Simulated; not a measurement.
# Si2Mg2Se6, r2SCAN: a self-consistent calculation at fixed positions

Program: an electronic-structure code (development build), plane waves with its own PAW datasets. The cell is a known structure type with other elements put in, at an estimated volume. It was generated, and needn't be a real material.

## Input

Lengths are in Å, energies in eV and positions fractional. Keys for the starting density, mixing and convergence are left out.

```yaml
crystal:
  lattice:
    - [3.002612, 5.200671, 0.0]
    - [-3.002612, 5.200671, 0.0]
    - [0.0, -3.467114, 5.740168]
  atoms:
    - { symbol: Si, position: [0.15768, 0.15768, 0.47304] }
    - { symbol: Si, position: [0.84232, 0.84232, 0.52696] }
    - { symbol: Mg, position: [0.3597, 0.3597, 0.0791] }
    - { symbol: Mg, position: [0.6403, 0.6403, 0.9209] }
    - { symbol: Se, position: [0.56217, 0.95547, 0.72231] }
    - { symbol: Se, position: [0.20467, 0.56217, 0.72231] }
    - { symbol: Se, position: [0.95547, 0.20467, 0.72231] }
    - { symbol: Se, position: [0.43783, 0.04453, 0.27769] }
    - { symbol: Se, position: [0.79533, 0.43783, 0.27769] }
    - { symbol: Se, position: [0.04453, 0.79533, 0.27769] }
kpoints:
  mp_grid: { grid: [4, 4, 3], shift: [0.5, 0.5, 0.5] }
magnetization:
  spin_polarized: false
scf:
  occupations: { method: fermi_dirac, width: 0.0867 }
  lower_state_search: "off"
hamiltonian:
  pseudopotentials: { kind: paw }
  xc: r2scan
basis:
  ecutwfc: 500
```

## Result

- Free energy: -38004.3472 eV per cell, -3800.4347 eV per atom (its zero depends on the PAW datasets)
- Energy extrapolated to zero smearing: -38004.3472 eV per cell
- Valence electrons: 124
- k-points at the start of the run: 24
- Spin: not polarised

Electrons near each atom are the smooth valence density's integral over a sphere (radii in Å: Si 1.40, Mg 1.40, Se 1.40). The spheres may overlap, only waves up to 11 Å⁻¹ are summed, and the values aren't ionic charges.

| Atom | Electrons |
|---|---|
| Si 1 | 4.28 |
| Si 2 | 4.28 |
| Mg 3 | 9.12 |
| Mg 4 | 9.12 |
| Se 5 | 15.47 |
| Se 6 | 15.47 |
| Se 7 | 15.47 |
| Se 8 | 15.47 |
| Se 9 | 15.47 |
| Se 10 | 15.47 |

Long-wave Fourier components of the smooth valence density, as its integral over the cell times exp(-iG·r), in electrons:

| h k l | d, Å | Re | Im |
|---|---|---|---|
| 0 0 1 | 5.740 | -4.81 | 0.00 |
| 1 1 -1 | 4.979 | 0.57 | 0.00 |
| 0 1 0 | 4.979 | 0.57 | 0.00 |
| 1 0 0 | 4.979 | 0.57 | 0.00 |
| 0 1 -1 | 4.452 | -14.1 | 0.00 |
| 1 0 -1 | 4.452 | -14.1 | 0.00 |
| 1 1 0 | 4.452 | -14.1 | 0.00 |
| 0 1 1 | 3.316 | -9.73 | 0.00 |
| 1 0 1 | 3.316 | -9.73 | 0.00 |
| 1 1 -2 | 3.316 | -9.73 | 0.00 |
| 1 2 -1 | 3.003 | -14.6 | 0.00 |
| 1 -1 0 | 3.003 | -14.6 | 0.00 |
| 2 1 -1 | 3.003 | -14.6 | 0.00 |
| 0 1 -2 | 2.872 | 0.47 | 0.00 |

This state isn't known to be the ground state.
